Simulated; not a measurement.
# O4BP4, r2SCAN: a self-consistent calculation at fixed positions

Program: an electronic-structure code (development build), plane waves with its own PAW datasets. The system is an isolated atom, molecule or cluster in a periodic box.

## Input

Lengths are in Å, energies in eV and positions fractional. Keys for the starting density, mixing and convergence are left out.

```yaml
crystal:
  lattice:
    - [14.209112, 0.0, 0.0]
    - [0.0, 14.182767, 0.0]
    - [0.0, 0.0, 14.499147]
  atoms:
    - { symbol: O, position: [0.419426414, 0.409715666, 0.55756124] }
    - { symbol: B, position: [0.459399774, 0.486391579, 0.510710046] }
    - { symbol: O, position: [0.444577696, 0.574684295, 0.552511183] }
    - { symbol: O, position: [0.418977132, 0.490121232, 0.424319807] }
    - { symbol: P, position: [0.359734494, 0.639597296, 0.564790077] }
    - { symbol: P, position: [0.394115818, 0.418999113, 0.352538516] }
    - { symbol: O, position: [0.554575183, 0.473223824, 0.503521319] }
    - { symbol: P, position: [0.444396788, 0.360402704, 0.647461484] }
    - { symbol: P, position: [0.640265506, 0.533582519, 0.476073147] }
kpoints:
  mp_grid: { grid: [1, 1, 1], shift: [0.0, 0.0, 0.0] }
magnetization:
  spin_polarized: false
scf:
  occupations: { method: gaussian, width: 0.1311 }
  lower_state_search: "off"
hamiltonian:
  pseudopotentials: { kind: paw }
  xc: r2scan
basis:
  ecutwfc: 500
```

## Result

- Free energy: -5456.5032 eV per cell, -606.2781 eV per atom (its zero depends on the PAW datasets)
- Energy extrapolated to zero smearing: -5456.3850 eV per cell
- Valence electrons: 47
- k-points at the start of the run: 1
- Spin: not polarised

Electrons near each atom are the smooth valence density's integral over a sphere (radii in Å: O 0.95, B 1.15, P 1.39). The spheres may overlap, only waves up to 11 Å⁻¹ are summed, and the values aren't ionic charges.

| Atom | Electrons |
|---|---|
| O 1 | 6.07 |
| B 2 | 6.18 |
| O 3 | 6.06 |
| O 4 | 6.12 |
| P 5 | 5.32 |
| P 6 | 5.51 |
| O 7 | 6.08 |
| P 8 | 5.35 |
| P 9 | 5.25 |

Long-wave Fourier components of the smooth valence density, as its integral over the cell times exp(-iG·r), in electrons:

| h k l | d, Å | Re | Im |
|---|---|---|---|
| 0 0 1 | 14.499 | -40.0 | 2.81 |
| 1 0 0 | 14.209 | -38.5 | -11.0 |
| 0 1 0 | 14.183 | -39.7 | -3.42 |
| 1 0 1 | 10.148 | 34.0 | 5.31 |
| 1 0 -1 | 10.148 | 31.6 | 11.0 |
| 0 1 1 | 10.139 | 34.2 | 0.56 |
| 0 1 -1 | 10.139 | 34.4 | 1.98 |
| 1 1 0 | 10.038 | 31.6 | 11.8 |
| 1 -1 0 | 10.038 | 33.9 | 4.10 |
| 1 1 1 | 8.253 | -28.9 | -5.62 |
| 1 1 -1 | 8.253 | -27.4 | -9.86 |
| 1 -1 1 | 8.253 | -28.5 | -3.81 |
| 1 -1 -1 | 8.253 | -28.8 | -3.80 |
| 0 0 2 | 7.250 | 24.7 | -5.00 |

This state isn't known to be the ground state.
